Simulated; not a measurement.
# Yb2P2, PBE +U: a self-consistent calculation at fixed positions

Program: an electronic-structure code (development build), plane waves with its own PAW datasets. The cell matches entry 1539819 of the Crystallography Open Database, at 0.970 times its volume per atom.

## Input

Lengths are in Å, energies in eV and positions fractional. Keys for the starting density, mixing and convergence are left out.

```yaml
crystal:
  lattice:
    - [0.0, 2.74719087, 2.74719087]
    - [5.49438175, 0.0, 5.49438175]
    - [2.74719087, 2.74719087, 0.0]
  atoms:
    - { symbol: Yb, position: [0.5, 0.25, 0.5], spin: 1.0 }
    - { symbol: Yb, position: [0.5, 0.75, 0.5], spin: -1.0 }
    - { symbol: P, position: [0.0, 0.0, 0.0] }
    - { symbol: P, position: [0.0, 0.5, 0.0] }
kpoints:
  mp_grid: { grid: [6, 3, 6], shift: [0.0, 0.5, 0.0] }
magnetization:
  spin_polarized: true
scf:
  occupations: { method: fermi_dirac, width: 0.0731 }
hamiltonian:
  pseudopotentials: { kind: paw }
  xc: pbe
  hubbard:
    projectors: all-electron-ortho-atomic
    sites: [{ species: Yb, l: f, u: 3.7, j: 0.56 }]
basis:
  ecutwfc: 420
```

## Result

- Free energy: -29104.8761 eV per cell, -7276.2190 eV per atom (its zero depends on the PAW datasets)
- Energy extrapolated to zero smearing: -29104.8303 eV per cell
- Valence electrons: 58
- k-points at the start of the run: 56 (the crystal's symmetry wasn't imposed)
- Spin: collinear
- Total spin moment of the cell: about 0.0 μB

Electrons near each atom are the smooth valence density's integral over a sphere (radii in Å: Yb 1.40, P 1.39). The spheres may overlap, only waves up to 11 Å⁻¹ are summed, and the values aren't ionic charges. The spin moments are the program's own, from other spheres that don't overlap.

| Atom | Electrons | Spin moment, μB |
|---|---|---|
| Yb 1 | 22.12 | 0.56 |
| Yb 2 | 22.12 | -0.56 |
| P 3 | 4.66 | 0.00 |
| P 4 | 4.66 | 0.00 |

Long-wave Fourier components of the smooth valence density, as its integral over the cell times exp(-iG·r), in electrons:

| h k l | d, Å | Re | Im |
|---|---|---|---|
| 0 2 0 | 3.172 | -29.7 | 0.00 |
| 1 2 1 | 3.172 | -29.7 | 0.00 |
| 0 0 1 | 3.172 | -29.7 | 0.00 |
| 1 0 0 | 3.172 | -29.7 | 0.00 |
| 0 2 1 | 2.747 | 33.9 | 0.00 |
| 1 2 0 | 2.747 | 33.9 | 0.00 |
| 1 0 1 | 2.747 | 33.9 | 0.00 |
| 1 4 1 | 1.943 | 23.3 | 0.00 |
| 1 -2 0 | 1.943 | 23.3 | 0.00 |
| 0 2 -1 | 1.943 | 23.3 | 0.00 |
| 1 2 2 | 1.943 | 23.4 | 0.00 |
| 2 2 1 | 1.943 | 23.3 | 0.00 |
| 1 0 -1 | 1.943 | 23.4 | 0.00 |
| 0 4 1 | 1.657 | -18.9 | 0.00 |

This state isn't known to be the ground state.
